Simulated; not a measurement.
# SiTe2, LDA with spin-orbit coupling: a self-consistent calculation at fixed positions

Program: an electronic-structure code (development build), plane waves with its own PAW datasets. The cell is strained, with displaced atoms. It was generated, and needn't be a real material.

## Input

Lengths are in Å, energies in eV and positions fractional. Keys for the starting density, mixing and convergence are left out.

```yaml
crystal:
  lattice:
    - [4.153289, 0.082129, 0.106645]
    - [-2.005519, 3.608555, -0.102223]
    - [0.167194, -0.088523, 6.574379]
  atoms:
    - { symbol: Si, position: [0.004966, 0.934249, 0.009549] }
    - { symbol: Te, position: [0.378674, 0.70217, 0.290806] }
    - { symbol: Te, position: [0.669256, 0.358341, 0.73366] }
kpoints:
  mp_grid: { grid: [5, 5, 3], shift: [0.0, 0.5, 0.5] }
magnetization:
  noncollinear: true
  spin_orbit: true
scf:
  occupations: { method: fermi_dirac }
hamiltonian:
  pseudopotentials: { kind: paw_fr }
  xc: lda
basis:
  ecutwfc: 420
```

## Result

- Free energy: -14267.1373 eV per cell, -4755.7124 eV per atom (its zero depends on the PAW datasets)
- Energy extrapolated to zero smearing: -14267.0963 eV per cell
- Valence electrons: 36
- k-points at the start of the run: 38
- Spin: spinor wavefunctions, with every site's spin moment under 0.01 μB

Electrons near each atom are the smooth valence density's integral over a sphere (radii in Å: Si 1.40, Te 1.40). The spheres may overlap, only waves up to 11 Å⁻¹ are summed, and the values aren't ionic charges.

| Atom | Electrons |
|---|---|
| Si 1 | 2.78 |
| Te 2 | 13.93 |
| Te 3 | 13.94 |

Long-wave Fourier components of the smooth valence density, as its integral over the cell times exp(-iG·r), in electrons:

| h k l | d, Å | Re | Im |
|---|---|---|---|
| 0 0 1 | 6.566 | -2.02 | 0.20 |
| 1 0 0 | 3.669 | -11.6 | 1.95 |
| 0 1 0 | 3.646 | -8.63 | 2.53 |
| 1 -1 0 | 3.544 | -7.39 | -0.95 |
| 0 0 2 | 3.283 | -17.4 | 2.74 |
| 1 0 1 | 3.247 | -11.9 | 2.91 |
| 0 1 -1 | 3.227 | -14.4 | 2.32 |
| 1 -1 1 | 3.197 | 20.1 | -1.26 |
| 1 0 -1 | 3.160 | 18.4 | -1.25 |
| 0 1 1 | 3.150 | 18.9 | -4.51 |
| 1 -1 -1 | 3.046 | -14.6 | -2.21 |
| 1 0 2 | 2.486 | 13.0 | -4.03 |
| 1 -1 2 | 2.481 | 1.37 | -0.37 |
| 0 1 -2 | 2.475 | 12.0 | -0.20 |

This state isn't known to be the ground state.
